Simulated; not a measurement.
# Ti2O4, PBE0: a self-consistent calculation at fixed positions

Program: an electronic-structure code (development build), plane waves with its own PAW datasets. The cell is strained, with displaced atoms. It was generated, and needn't be a real material.

## Input

Lengths are in Å, energies in eV and positions fractional. Keys for the starting density, mixing and convergence are left out.

```yaml
crystal:
  lattice:
    - [-1.91248604, 1.9193748, 4.79925941]
    - [1.89860404, -1.8861635, 4.78054094]
    - [1.9042543, 1.87793176, -4.78605871]
  atoms:
    - { symbol: Ti, position: [0.97780363, 0.01338395, 0.01171477], spin: 1.0 }
    - { symbol: Ti, position: [0.73389353, 0.25789072, 0.48842319], spin: 1.0 }
    - { symbol: O, position: [0.16169182, 0.18552082, 0.98147792], spin: 0.0 }
    - { symbol: O, position: [0.92410659, 0.41275028, 0.46875885], spin: 0.0 }
    - { symbol: O, position: [0.55969787, 0.07008217, 0.48331661], spin: 0.0 }
    - { symbol: O, position: [0.80158513, 0.82496348, 0.96899816], spin: 0.0 }
kpoints:
  mp_grid: { grid: [3, 3, 4], shift: [0, 0, 0] }
magnetization:
  spin_polarized: true
scf:
  occupations: { method: cold, width: 0.2104 }
hamiltonian:
  pseudopotentials: { kind: paw }
  xc: pbe0
basis:
  ecutwfc: 420
```

## Result

The hybrid ran on the mesh above. Its free energy and density were then corrected to a 5×5×7 mesh, by adding the change that a PBE run showed between the two meshes.

- Free energy: -7272.3409 eV per cell, -1212.0568 eV per atom (its zero depends on the PAW datasets)
- Valence electrons: 48
- k-points at the start of the run: 19
- Spin: collinear, with every site's spin moment under 0.01 μB

Electrons near each atom are the smooth valence density's integral over a sphere (radii in Å: Ti 1.40, O 0.95). The spheres may overlap, only waves up to 11 Å⁻¹ are summed, and the values aren't ionic charges.

| Atom | Electrons |
|---|---|
| Ti 1 | 13.29 |
| Ti 2 | 12.61 |
| O 3 | 5.85 |
| O 4 | 5.96 |
| O 5 | 5.90 |
| O 6 | 6.10 |

Long-wave Fourier components of the smooth valence density, as its integral over the cell times exp(-iG·r), in electrons:

| h k l | d, Å | Re | Im |
|---|---|---|---|
| 1 1 -1 | 4.790 | 0.33 | 1.49 |
| 1 0 0 | 3.538 | 11.1 | 13.5 |
| 1 0 -1 | 3.538 | 12.2 | -10.2 |
| 0 1 0 | 3.531 | 12.0 | -13.5 |
| 0 1 -1 | 3.522 | 13.8 | 11.2 |
| 1 -1 0 | 2.693 | -0.14 | 1.77 |
| 0 0 1 | 2.681 | 0.01 | -0.92 |
| 2 1 -1 | 2.452 | -1.48 | 2.93 |
| 2 1 -2 | 2.449 | -3.16 | 1.50 |
| 1 2 -1 | 2.442 | -1.12 | -0.64 |
| 1 2 -2 | 2.436 | -1.28 | 4.36 |
| 2 2 -2 | 2.395 | 8.03 | 1.64 |
| 2 0 -1 | 2.354 | 1.42 | 2.69 |
| 1 1 0 | 2.342 | 2.26 | -0.25 |

This state isn't known to be the ground state. A hybrid can settle in a wrong state on a partly filled d or f shell, so these values are doubtful.
